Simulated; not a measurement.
# CaCN2, a composed functional: a self-consistent calculation at fixed positions

Program: an electronic-structure code (development build), plane waves with its own PAW datasets. The cell matches entry 1010503 of the Crystallography Open Database, at 0.996 times its volume per atom.

## Input

Lengths are in Å, energies in eV and positions fractional. Keys for the starting density, mixing and convergence are left out.

```yaml
crystal:
  lattice:
    - [1.421692, -3.533889, 0.0]
    - [0.0, 2.052919, -3.208599]
    - [3.681245, 3.533889, 0.0]
  atoms:
    - { symbol: Ca, position: [0.0, 0.0, 0.0] }
    - { symbol: C, position: [0.5, 0.5, 0.5] }
    - { symbol: "N", position: [0.37, 0.63, 0.11] }
    - { symbol: "N", position: [0.63, 0.37, 0.89] }
kpoints:
  mp_grid: { grid: [4, 4, 2], shift: [0, 0, 0] }
magnetization:
  spin_polarized: false
scf:
  occupations: { method: fermi_dirac }
hamiltonian:
  pseudopotentials: { kind: paw }
  xc:
    exchange: pbe
    correlation: pbe
    exx: { coeff: 0.309, omega: 0.232 }
basis:
  ecutwfc: 420
```

## Result

The hybrid ran on the mesh above. Its free energy and density were then corrected to a 6×6×4 mesh, by adding the change that a PBE run showed between the two meshes.

- Free energy: -2828.2019 eV per cell, -707.0505 eV per atom (its zero depends on the PAW datasets)
- Valence electrons: 24
- k-points at the start of the run: 14
- Spin: not polarised

Electrons near each atom are the smooth valence density's integral over a sphere (radii in Å: Ca 1.40, C 1.06, N 1.02). The spheres may overlap, only waves up to 11 Å⁻¹ are summed, and the values aren't ionic charges.

| Atom | Electrons |
|---|---|
| Ca 1 | 8.93 |
| C 2 | 3.17 |
| N 3 | 4.60 |
| N 4 | 4.60 |

Long-wave Fourier components of the smooth valence density, as its integral over the cell times exp(-iG·r), in electrons:

| h k l | d, Å | Re | Im |
|---|---|---|---|
| 0 0 1 | 4.605 | 11.1 | 0.00 |
| 1 0 0 | 3.209 | -1.17 | 0.00 |
| 0 1 0 | 3.209 | -1.17 | 0.00 |
| 1 -1 -1 | 3.209 | -1.17 | 0.00 |
| 1 0 -1 | 2.977 | 7.32 | 0.00 |
| 0 1 1 | 2.977 | 7.32 | 0.00 |
| 1 -1 0 | 2.977 | 7.32 | 0.00 |
| 0 1 -1 | 2.385 | 0.82 | 0.00 |
| 1 0 1 | 2.385 | 0.82 | 0.00 |
| 1 -1 -2 | 2.385 | 0.82 | 0.00 |
| 0 0 2 | 2.302 | 6.70 | 0.00 |
| 1 0 -2 | 2.118 | 5.47 | 0.00 |
| 1 -1 1 | 2.118 | 5.47 | 0.00 |
| 0 1 2 | 2.118 | 5.47 | 0.00 |

This state isn't known to be the ground state.
